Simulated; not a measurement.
# Te7Au2Ag2, r2SCAN: a self-consistent calculation at fixed positions

Program: an electronic-structure code (development build), plane waves with its own PAW datasets. The cell is a crystal's, with a point defect. It was generated, and needn't be a real material.

## Input

Lengths are in Å, energies in eV and positions fractional. Keys for the starting density, mixing and convergence are left out.

```yaml
crystal:
  lattice:
    - [-2.909245, 0.040573, 8.140382]
    - [0.123314, 4.497737, 0.067724]
    - [-8.99908, -0.246079, -0.197423]
  atoms:
    - { symbol: Te, position: [0.003808, 0.018174, 0.688602] }
    - { symbol: Te, position: [0.484354, 0.084244, 0.791302] }
    - { symbol: Te, position: [0.001107, 0.913456, 0.303342] }
    - { symbol: Te, position: [0.505653, 0.940366, 0.177931] }
    - { symbol: Au, position: [0.975093, 0.992778, 0.98626] }
    - { symbol: Au, position: [0.50311, 0.992761, 0.510489] }
    - { symbol: Ag, position: [0.23251, 0.431059, 0.25841] }
    - { symbol: Ag, position: [0.748448, 0.572534, 0.737877] }
    - { symbol: Te, position: [0.244504, 0.450269, 0.947385] }
    - { symbol: Te, position: [0.297677, 0.405357, 0.574875] }
    - { symbol: Te, position: [0.73247, 0.579766, 0.053072] }
kpoints:
  mp_grid: { grid: [3, 4, 2], shift: [0.0, 0.5, 0.0] }
magnetization:
  spin_polarized: false
scf:
  occupations: { method: cold, width: 0.0243 }
  lower_state_search: "off"
hamiltonian:
  pseudopotentials: { kind: paw }
  xc: r2scan
basis:
  ecutwfc: 500
```

## Result

- Free energy: -90495.4917 eV per cell, -8226.8629 eV per atom (its zero depends on the PAW datasets)
- Energy extrapolated to zero smearing: -90495.4917 eV per cell
- Valence electrons: 188
- k-points at the start of the run: 12
- Spin: not polarised

Electrons near each atom are the smooth valence density's integral over a sphere (radii in Å: Te 1.40, Au 1.40, Ag 1.40). The spheres may overlap, only waves up to 11 Å⁻¹ are summed, and the values aren't ionic charges.

| Atom | Electrons |
|---|---|
| Te 1 | 14.05 |
| Te 2 | 14.20 |
| Te 3 | 13.97 |
| Te 4 | 14.16 |
| Au 5 | 17.80 |
| Au 6 | 17.94 |
| Ag 7 | 17.97 |
| Ag 8 | 17.91 |
| Te 9 | 14.06 |
| Te 10 | 14.08 |
| Te 11 | 14.18 |

Long-wave Fourier components of the smooth valence density, as its integral over the cell times exp(-iG·r), in electrons:

| h k l | d, Å | Re | Im |
|---|---|---|---|
| 0 0 1 | 8.528 | 12.2 | 9.97 |
| 1 0 0 | 8.200 | -3.63 | -12.2 |
| 1 0 1 | 7.149 | -0.70 | 9.85 |
| 1 0 -1 | 5.152 | 32.6 | 16.6 |
| 0 1 0 | 4.491 | 14.1 | 0.22 |
| 1 0 2 | 4.396 | 4.90 | 8.06 |
| 0 0 2 | 4.264 | -11.2 | -14.0 |
| 2 0 1 | 4.259 | -22.0 | -5.73 |
| 2 0 0 | 4.100 | 12.3 | 4.32 |
| 0 1 -1 | 4.078 | -19.4 | 7.46 |
| 1 1 0 | 3.987 | -25.8 | 18.2 |
| 1 -1 0 | 3.893 | 30.9 | 4.92 |
| 0 1 1 | 3.877 | -0.81 | 5.30 |
| 1 -1 1 | 3.849 | 35.0 | 4.84 |

This state isn't known to be the ground state.
